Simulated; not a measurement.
# Ni2Al5, PBE: a self-consistent calculation at fixed positions

Program: an electronic-structure code (development build), plane waves with its own PAW datasets. The cell is a crystal's, with a point defect. It was generated, and needn't be a real material.

## Input

Lengths are in Å, energies in eV and positions fractional. Keys for the starting density, mixing and convergence are left out.

```yaml
crystal:
  lattice:
    - [-0.018575, -0.024397, 3.950411]
    - [3.506151, -4.765495, 1.98815]
    - [3.475008, 4.729082, -2.020782]
  atoms:
    - { symbol: Ni, position: [0.754134, 0.740544, 0.264686] }
    - { symbol: Ni, position: [0.23972, 0.25643, 0.737152] }
    - { symbol: Al, position: [0.343179, 0.848936, 0.531616] }
    - { symbol: Al, position: [0.664983, 0.148195, 0.463469] }
    - { symbol: Al, position: [0.669679, 0.529026, 0.845756] }
    - { symbol: Al, position: [0.331832, 0.464031, 0.147089] }
    - { symbol: Al, position: [0.999688, 0.503834, 0.502205] }
kpoints:
  mp_grid: { grid: [5, 3, 3], shift: [0.0, 0.0, 0.5] }
magnetization:
  spin_polarized: false
scf:
  occupations: { method: fermi_dirac }
  lower_state_search: "off"
hamiltonian:
  pseudopotentials: { kind: paw }
  xc: pbe
basis:
  ecutwfc: 420
```

## Result

- Free energy: -14367.4448 eV per cell, -2052.4921 eV per atom (its zero depends on the PAW datasets)
- Energy extrapolated to zero smearing: -14367.3921 eV per cell
- Valence electrons: 51
- k-points at the start of the run: 23
- Spin: not polarised

Electrons near each atom are the smooth valence density's integral over a sphere (radii in Å: Ni 1.38, Al 1.40). The spheres may overlap, only waves up to 11 Å⁻¹ are summed, and the values aren't ionic charges.

| Atom | Electrons |
|---|---|
| Ni 1 | 17.97 |
| Ni 2 | 17.97 |
| Al 3 | 2.26 |
| Al 4 | 2.25 |
| Al 5 | 2.25 |
| Al 6 | 2.24 |
| Al 7 | 2.37 |

Long-wave Fourier components of the smooth valence density, as its integral over the cell times exp(-iG·r), in electrons:

| h k l | d, Å | Re | Im |
|---|---|---|---|
| 0 1 0 | 5.647 | -4.98 | -0.03 |
| 0 0 1 | 5.591 | -6.18 | 0.04 |
| 0 1 -1 | 4.735 | -32.6 | -0.50 |
| 1 1 -1 | 3.662 | 1.48 | 0.13 |
| 1 0 0 | 3.630 | 0.46 | 0.06 |
| 0 1 1 | 3.490 | 27.6 | -0.02 |
| 1 0 -1 | 3.452 | -28.5 | -0.80 |
| 1 1 0 | 3.424 | -28.5 | -0.83 |
| 0 2 -1 | 2.888 | 5.37 | 0.15 |
| 0 1 -2 | 2.865 | 6.31 | 0.12 |
| 0 2 0 | 2.824 | -25.3 | -0.48 |
| 1 1 -2 | 2.797 | 25.3 | 1.06 |
| 1 2 -1 | 2.796 | 25.5 | 1.19 |
| 0 0 2 | 2.795 | -25.0 | 0.31 |

This state isn't known to be the ground state.
